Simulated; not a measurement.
# O2H2Na2Se, PBE: a self-consistent calculation at fixed positions

Program: an electronic-structure code (development build), plane waves with its own PAW datasets. The cell is a crystal's, with a point defect. It was generated, and needn't be a real material.

## Input

Lengths are in Å, energies in eV and positions fractional. Keys for the starting density, mixing and convergence are left out.

```yaml
crystal:
  lattice:
    - [3.615697, -0.003097, 0.004749]
    - [-0.00319, 3.726842, -0.001911]
    - [1.386827, -0.004353, 6.196835]
  atoms:
    - { symbol: O, position: [0.167207, 0.263387, 0.23774] }
    - { symbol: O, position: [0.832014, 0.756885, 0.763135] }
    - { symbol: H, position: [0.076399, 0.252044, 0.387896] }
    - { symbol: H, position: [0.934471, 0.752714, 0.607109] }
    - { symbol: Na, position: [0.317724, 0.250386, 0.819132] }
    - { symbol: Na, position: [0.680215, 0.749015, 0.177417] }
    - { symbol: Se, position: [0.901168, 0.998927, 0.539386] }
kpoints:
  mp_grid: { grid: [5, 5, 3], shift: [0.0, 0.0, 0.5] }
magnetization:
  spin_polarized: false
scf:
  occupations: { method: fermi_dirac, width: 0.0143 }
  lower_state_search: "off"
hamiltonian:
  pseudopotentials: { kind: paw }
  xc: pbe
total_charge: -1
basis:
  ecutwfc: 420
```

## Result

- Free energy: -9589.3533 eV per cell, -1369.9076 eV per atom (its zero depends on the PAW datasets)
- Energy extrapolated to zero smearing: -9589.3526 eV per cell
- Valence electrons: 49
- k-points at the start of the run: 38
- Spin: not polarised

Electrons near each atom are the smooth valence density's integral over a sphere (radii in Å: O 0.95, H 0.66, Na 1.40, Se 1.40). The spheres may overlap, only waves up to 11 Å⁻¹ are summed, and the values aren't ionic charges.

| Atom | Electrons |
|---|---|
| O 1 | 5.89 |
| O 2 | 6.10 |
| H 3 | 1.38 |
| H 4 | 1.96 |
| Na 5 | 8.49 |
| Na 6 | 8.39 |
| Se 7 | 17.12 |

Long-wave Fourier components of the smooth valence density, as its integral over the cell times exp(-iG·r), in electrons:

| h k l | d, Å | Re | Im |
|---|---|---|---|
| 0 0 1 | 6.195 | -7.41 | 3.50 |
| 0 1 0 | 3.727 | 12.1 | -0.01 |
| 1 0 0 | 3.527 | 9.89 | 6.84 |
| 1 0 1 | 3.404 | -11.3 | -4.15 |
| 0 1 -1 | 3.195 | -13.4 | -3.31 |
| 0 1 1 | 3.192 | -8.90 | 3.46 |
| 0 0 2 | 3.098 | -7.40 | -5.47 |
| 1 0 -1 | 2.811 | -12.3 | -7.87 |
| 1 0 2 | 2.632 | 17.5 | 1.63 |
| 1 -1 0 | 2.564 | 26.4 | 6.02 |
| 1 1 0 | 2.560 | -10.8 | 6.10 |
| 1 -1 1 | 2.516 | 5.26 | -2.96 |
| 1 1 1 | 2.511 | -22.7 | -3.46 |
| 0 1 -2 | 2.383 | -0.29 | 4.67 |

This state isn't known to be the ground state.
